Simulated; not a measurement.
# Ca2Cl2Se2, r2SCAN: a self-consistent calculation at fixed positions

Program: an electronic-structure code (development build), plane waves with its own PAW datasets. The cell is a known structure type with other elements put in, then strained and with its atoms displaced. It was generated, and needn't be a real material.

## Input

Lengths are in Å, energies in eV and positions fractional. Keys for the starting density, mixing and convergence are left out.

```yaml
crystal:
  lattice:
    - [4.18334, -0.004209, 0.002705]
    - [-0.004209, 4.188921, -0.002747]
    - [0.004737, -0.00481, 7.327788]
  atoms:
    - { symbol: Ca, position: [0.240309, 0.261594, 0.201574] }
    - { symbol: Ca, position: [0.74521, 0.749115, 0.804866] }
    - { symbol: Cl, position: [0.242924, 0.253313, 0.644622] }
    - { symbol: Cl, position: [0.752219, 0.761089, 0.359431] }
    - { symbol: Se, position: [0.755937, 0.246783, 0.000839] }
    - { symbol: Se, position: [0.248167, 0.7421, 0.001916] }
kpoints:
  mp_grid: { grid: [4, 4, 3], shift: [0.0, 0.5, 0.0] }
magnetization:
  spin_polarized: false
scf:
  occupations: { method: fermi_dirac }
  lower_state_search: "off"
hamiltonian:
  pseudopotentials: { kind: paw }
  xc: r2scan
basis:
  ecutwfc: 500
```

## Result

- Free energy: -16774.2755 eV per cell, -2795.7126 eV per atom (its zero depends on the PAW datasets)
- Energy extrapolated to zero smearing: -16774.2705 eV per cell
- Valence electrons: 66
- k-points at the start of the run: 24
- Spin: not polarised

Electrons near each atom are the smooth valence density's integral over a sphere (radii in Å: Ca 1.40, Cl 1.28, Se 1.40). The spheres may overlap, only waves up to 11 Å⁻¹ are summed, and the values aren't ionic charges.

| Atom | Electrons |
|---|---|
| Ca 1 | 8.77 |
| Ca 2 | 8.80 |
| Cl 3 | 6.22 |
| Cl 4 | 6.22 |
| Se 5 | 15.30 |
| Se 6 | 15.30 |

Long-wave Fourier components of the smooth valence density, as its integral over the cell times exp(-iG·r), in electrons:

| h k l | d, Å | Re | Im |
|---|---|---|---|
| 0 0 1 | 7.328 | 27.3 | -0.27 |
| 0 1 0 | 4.189 | -0.69 | 0.00 |
| 1 0 0 | 4.183 | 1.14 | 0.01 |
| 0 0 2 | 3.664 | 12.1 | 0.05 |
| 0 1 -1 | 3.639 | 4.49 | 0.05 |
| 1 0 1 | 3.635 | -4.83 | -0.31 |
| 0 1 1 | 3.635 | -5.81 | 0.27 |
| 1 0 -1 | 3.631 | 5.79 | 0.62 |
| 1 -1 0 | 2.963 | -3.75 | 2.34 |
| 1 1 0 | 2.957 | 3.72 | 0.55 |
| 0 1 -2 | 2.760 | 12.3 | -0.12 |
| 1 0 2 | 2.758 | -12.3 | 0.00 |
| 0 1 2 | 2.756 | -12.3 | 0.90 |
| 1 0 -2 | 2.755 | 12.9 | 0.80 |

This state isn't known to be the ground state.
